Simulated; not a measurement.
# Au2YbSi2, a composed functional: a self-consistent calculation at fixed positions

Program: an electronic-structure code (development build), plane waves with its own PAW datasets. The cell is a slab in vacuum. It was generated, and needn't be a real material.

## Input

Lengths are in Å, energies in eV and positions fractional. Keys for the starting density, mixing and convergence are left out.

```yaml
crystal:
  lattice:
    - [5.890093, 0.0, 0.0]
    - [1.571848, -4.017959, 0.0]
    - [0.0, 0.0, 19.74655593]
  atoms:
    - { symbol: Au, position: [0.824939, 0.155303, 0.56954519] }
    - { symbol: Au, position: [0.651824, 0.660886, 0.4533388] }
    - { symbol: Yb, position: [0.996078, 0.020759, 0.43045481] }
    - { symbol: Si, position: [0.435951, 0.356744, 0.50724189] }
    - { symbol: Si, position: [0.966184, 0.569999, 0.53553136] }
kpoints:
  mp_grid: { grid: [4, 5, 1], shift: [0.0, 0.5, 0.0] }
magnetization:
  spin_polarized: false
scf:
  occupations: { method: fermi_dirac }
  lower_state_search: "off"
hamiltonian:
  pseudopotentials: { kind: paw }
  xc: { exchange: rpbe, correlation: lyp }
efield:
  axis: 3
  dipole_correction: true
  amplitude: 0.208
basis:
  ecutwfc: 420
```

## Result

- Free energy: -41373.5309 eV per cell, -8274.7062 eV per atom (its zero depends on the PAW datasets)
- Energy extrapolated to zero smearing: -41373.4665 eV per cell
- Valence electrons: 70
- k-points at the start of the run: 11
- Spin: not polarised

Electrons near each atom are the smooth valence density's integral over a sphere (radii in Å: Au 1.40, Yb 1.40, Si 1.40). The spheres may overlap, only waves up to 11 Å⁻¹ are summed, and the values aren't ionic charges.

| Atom | Electrons |
|---|---|
| Au 1 | 18.02 |
| Au 2 | 18.05 |
| Yb 3 | 22.06 |
| Si 4 | 3.23 |
| Si 5 | 3.63 |

Long-wave Fourier components of the smooth valence density, as the integral over the cell of the density times exp(-iG·r), in electrons:

| h k l | d, Å | Re | Im |
|---|---|---|---|
| 0 0 1 | 19.747 | -64.1 | -6.46 |
| 0 0 2 | 9.873 | 48.2 | 11.9 |
| 0 0 3 | 6.582 | -26.3 | -15.4 |
| 1 0 0 | 5.485 | 18.8 | 27.8 |
| 1 0 1 | 5.285 | -18.5 | -27.9 |
| 1 0 -1 | 5.285 | -14.4 | -23.1 |
| 0 0 4 | 4.937 | 3.84 | 16.8 |
| 1 0 2 | 4.795 | 13.2 | 23.3 |
| 1 0 -2 | 4.795 | 6.78 | 15.2 |
| 1 0 3 | 4.214 | -4.18 | -15.2 |
| 1 0 -3 | 4.214 | 1.81 | -6.08 |
| 0 1 0 | 4.018 | 16.1 | -2.79 |
| 1 1 0 | 4.012 | 26.0 | -11.2 |
| 0 0 5 | 3.949 | 14.8 | -15.9 |

This state isn't known to be the ground state.
